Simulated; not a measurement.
# Cd4Rh6Sr4, r2SCAN: a self-consistent calculation at fixed positions

Program: an electronic-structure code (development build), plane waves with its own PAW datasets. The cell is a known structure type with other elements put in, at an estimated volume. It was generated, and needn't be a real material.

## Input

Lengths are in Å, energies in eV and positions fractional. Keys for the starting density, mixing and convergence are left out.

```yaml
crystal:
  lattice:
    - [6.509673, 0.0, 0.0]
    - [0.0, 6.820092, 0.0]
    - [-2.928805, 0.0, 6.004947]
  atoms:
    - { symbol: Cd, position: [0.33, 0.1243, 0.0676] }
    - { symbol: Cd, position: [0.67, 0.6243, 0.4324] }
    - { symbol: Cd, position: [0.67, 0.8757, 0.9324] }
    - { symbol: Cd, position: [0.33, 0.3757, 0.5676] }
    - { symbol: Rh, position: [0.3984, 0.3856, 0.2673] }
    - { symbol: Rh, position: [0.6016, 0.8856, 0.2327] }
    - { symbol: Rh, position: [0.6016, 0.6144, 0.7327] }
    - { symbol: Rh, position: [0.3984, 0.1144, 0.7673] }
    - { symbol: Sr, position: [0.1809, 0.8502, 0.4224] }
    - { symbol: Sr, position: [0.8191, 0.3502, 0.0776] }
    - { symbol: Sr, position: [0.8191, 0.1498, 0.5776] }
    - { symbol: Sr, position: [0.1809, 0.6498, 0.9224] }
    - { symbol: Rh, position: [0.0, 0.0, 0.0] }
    - { symbol: Rh, position: [0.0, 0.5, 0.5] }
kpoints:
  mp_grid: { grid: [3, 3, 3], shift: [0.5, 0.5, 0.0] }
magnetization:
  spin_polarized: false
scf:
  occupations: { method: fermi_dirac }
  lower_state_search: "off"
hamiltonian:
  pseudopotentials: { kind: paw }
  xc: r2scan
basis:
  ecutwfc: 500
```

## Result

- Free energy: -85766.5539 eV per cell, -6126.1824 eV per atom (its zero depends on the PAW datasets)
- Energy extrapolated to zero smearing: -85766.4829 eV per cell
- Valence electrons: 222
- k-points at the start of the run: 10
- Spin: not polarised

Electrons near each atom are the smooth valence density's integral over a sphere (radii in Å: Cd 1.40, Rh 1.40, Sr 1.40). The spheres may overlap, only waves up to 11 Å⁻¹ are summed, and the values aren't ionic charges.

| Atom | Electrons |
|---|---|
| Cd 1 | 20.11 |
| Cd 2 | 20.11 |
| Cd 3 | 20.11 |
| Cd 4 | 20.11 |
| Rh 5 | 17.05 |
| Rh 6 | 17.05 |
| Rh 7 | 17.05 |
| Rh 8 | 17.05 |
| Sr 9 | 8.24 |
| Sr 10 | 8.24 |
| Sr 11 | 8.24 |
| Sr 12 | 8.24 |
| Rh 13 | 17.09 |
| Rh 14 | 17.09 |

Long-wave Fourier components of the smooth valence density, as its integral over the cell times exp(-iG·r), in electrons:

| h k l | d, Å | Re | Im |
|---|---|---|---|
| 1 0 0 | 5.851 | -39.3 | 0.00 |
| 0 1 1 | 4.507 | 60.9 | 0.00 |
| 0 1 -1 | 4.507 | 60.9 | 0.00 |
| 1 1 0 | 4.441 | -42.5 | 0.00 |
| 1 -1 0 | 4.441 | 42.5 | 0.00 |
| 1 1 -1 | 4.324 | -3.24 | 0.00 |
| 1 -1 -1 | 4.324 | -3.24 | 0.00 |
| 0 2 0 | 3.410 | 24.2 | 0.00 |
| 1 0 -2 | 3.329 | 62.9 | 0.00 |
| 1 1 1 | 3.110 | -0.91 | 0.00 |
| 1 -1 1 | 3.110 | -0.91 | 0.00 |
| 0 0 2 | 3.002 | 25.2 | 0.00 |
| 1 1 -2 | 2.992 | -1.03 | 0.00 |
| 1 -1 -2 | 2.992 | 1.03 | 0.00 |

This state isn't known to be the ground state.
